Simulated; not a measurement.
# Ge2BaAl2, r2SCAN: a self-consistent calculation at fixed positions

Program: an electronic-structure code (development build), plane waves with its own PAW datasets. The cell is a slab in vacuum. It was generated, and needn't be a real material.

## Input

Lengths are in Å, energies in eV and positions fractional. Keys for the starting density, mixing and convergence are left out.

```yaml
crystal:
  lattice:
    - [7.450578, 0.0, 0.0]
    - [1.188601, 4.03991, 0.0]
    - [0.0, 0.0, 20.14314928]
  atoms:
    - { symbol: Ge, position: [0.284808, 0.30307, 0.44272547] }
    - { symbol: Ge, position: [0.836311, 0.58868, 0.49251941] }
    - { symbol: Ba, position: [0.166254, 0.95384, 0.5780203] }
    - { symbol: Al, position: [0.519848, 0.749502, 0.4219797] }
    - { symbol: Al, position: [0.623298, 0.154279, 0.52241274] }
kpoints:
  mp_grid: { grid: [3, 5, 1], shift: [0.5, 0.0, 0.0] }
magnetization:
  spin_polarized: false
scf:
  occupations: { method: fermi_dirac }
  lower_state_search: "off"
hamiltonian:
  pseudopotentials: { kind: paw }
  xc: r2scan
efield:
  axis: 3
  dipole_correction: true
basis:
  ecutwfc: 500
```

## Result

- Free energy: -15648.9738 eV per cell, -3129.7948 eV per atom (its zero depends on the PAW datasets)
- Energy extrapolated to zero smearing: -15648.9067 eV per cell
- Valence electrons: 44
- k-points at the start of the run: 8
- Spin: not polarised

Electrons near each atom are the smooth valence density's integral over a sphere (radii in Å: Ge 1.40, Ba 1.40, Al 1.40). The spheres may overlap, only waves up to 11 Å⁻¹ are summed, and the values aren't ionic charges.

| Atom | Electrons |
|---|---|
| Ge 1 | 12.70 |
| Ge 2 | 12.78 |
| Ba 3 | 7.32 |
| Al 4 | 1.82 |
| Al 5 | 1.82 |

Long-wave Fourier components of the smooth valence density, as the integral over the cell of the density times exp(-iG·r), in electrons:

| h k l | d, Å | Re | Im |
|---|---|---|---|
| 0 0 1 | 20.143 | -40.8 | -2.02 |
| 0 0 2 | 10.072 | 32.5 | 4.27 |
| 1 0 0 | 7.148 | 3.96 | -6.39 |
| 1 0 1 | 6.736 | -5.00 | 7.92 |
| 1 0 -1 | 6.736 | -2.95 | 1.66 |
| 0 0 3 | 6.714 | -21.9 | -6.63 |
| 1 0 2 | 5.829 | 6.32 | -5.71 |
| 1 0 -2 | 5.829 | 1.70 | 4.65 |
| 0 0 4 | 5.036 | 11.9 | 8.70 |
| 1 0 3 | 4.894 | -7.83 | 0.58 |
| 1 0 -3 | 4.894 | -0.24 | -10.6 |
| 1 0 4 | 4.117 | 9.18 | 5.80 |
| 1 0 -4 | 4.117 | -1.04 | 14.9 |
| 0 1 0 | 4.040 | -7.61 | -3.08 |

This state isn't known to be the ground state.
